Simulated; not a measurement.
# Rh3S, PBE: a self-consistent calculation at fixed positions

Program: an electronic-structure code (development build), plane waves with its own PAW datasets. The cell is a known structure type with other elements put in, then strained and with its atoms displaced. It was generated, and needn't be a real material.

## Input

Lengths are in Å, energies in eV and positions fractional. Keys for the starting density, mixing and convergence are left out.

```yaml
crystal:
  lattice:
    - [3.883037, -0.10901, 0.00898]
    - [-0.10901, 4.011368, 0.001769]
    - [0.00898, 0.001769, 3.878561]
  atoms:
    - { symbol: Rh, position: [0.064398, 0.457432, 0.560214] }
    - { symbol: Rh, position: [0.513227, 0.991333, 0.523358] }
    - { symbol: Rh, position: [0.552183, 0.440668, 0.139974] }
    - { symbol: S, position: [0.985881, 0.974656, 0.067157] }
kpoints:
  mp_grid: { grid: [5, 5, 5], shift: [0.5, 0.0, 0.5] }
magnetization:
  spin_polarized: false
scf:
  occupations: { method: fermi_dirac }
  lower_state_search: "off"
hamiltonian:
  pseudopotentials: { kind: paw }
  xc: pbe
basis:
  ecutwfc: 420
```

## Result

- Free energy: -20108.6963 eV per cell, -5027.1741 eV per atom (its zero depends on the PAW datasets)
- Energy extrapolated to zero smearing: -20108.6128 eV per cell
- Valence electrons: 57
- k-points at the start of the run: 63
- Spin: not polarised

Electrons near each atom are the smooth valence density's integral over a sphere (radii in Å: Rh 1.40, S 1.32). The spheres may overlap, only waves up to 11 Å⁻¹ are summed, and the values aren't ionic charges.

| Atom | Electrons |
|---|---|
| Rh 1 | 16.26 |
| Rh 2 | 16.35 |
| Rh 3 | 16.41 |
| S 4 | 5.23 |

Long-wave Fourier components of the smooth valence density, as its integral over the cell times exp(-iG·r), in electrons:

| h k l | d, Å | Re | Im |
|---|---|---|---|
| 0 1 0 | 4.007 | -8.00 | -6.86 |
| 1 0 0 | 3.879 | -9.48 | 0.43 |
| 0 0 1 | 3.878 | -13.1 | -4.73 |
| 1 -1 0 | 2.867 | -8.05 | 1.01 |
| 0 1 1 | 2.788 | -6.62 | 4.14 |
| 0 1 -1 | 2.785 | -3.08 | -4.26 |
| 1 0 1 | 2.749 | 1.16 | 13.3 |
| 1 0 -1 | 2.736 | -6.53 | -3.27 |
| 1 1 0 | 2.713 | -7.63 | 2.60 |
| 1 -1 1 | 2.308 | 13.0 | -18.1 |
| 1 -1 -1 | 2.303 | 25.1 | -0.41 |
| 1 1 1 | 2.227 | 20.8 | -11.1 |
| 1 1 -1 | 2.219 | 20.8 | 9.68 |
| 0 2 0 | 2.003 | 18.1 | 8.93 |

This state isn't known to be the ground state.
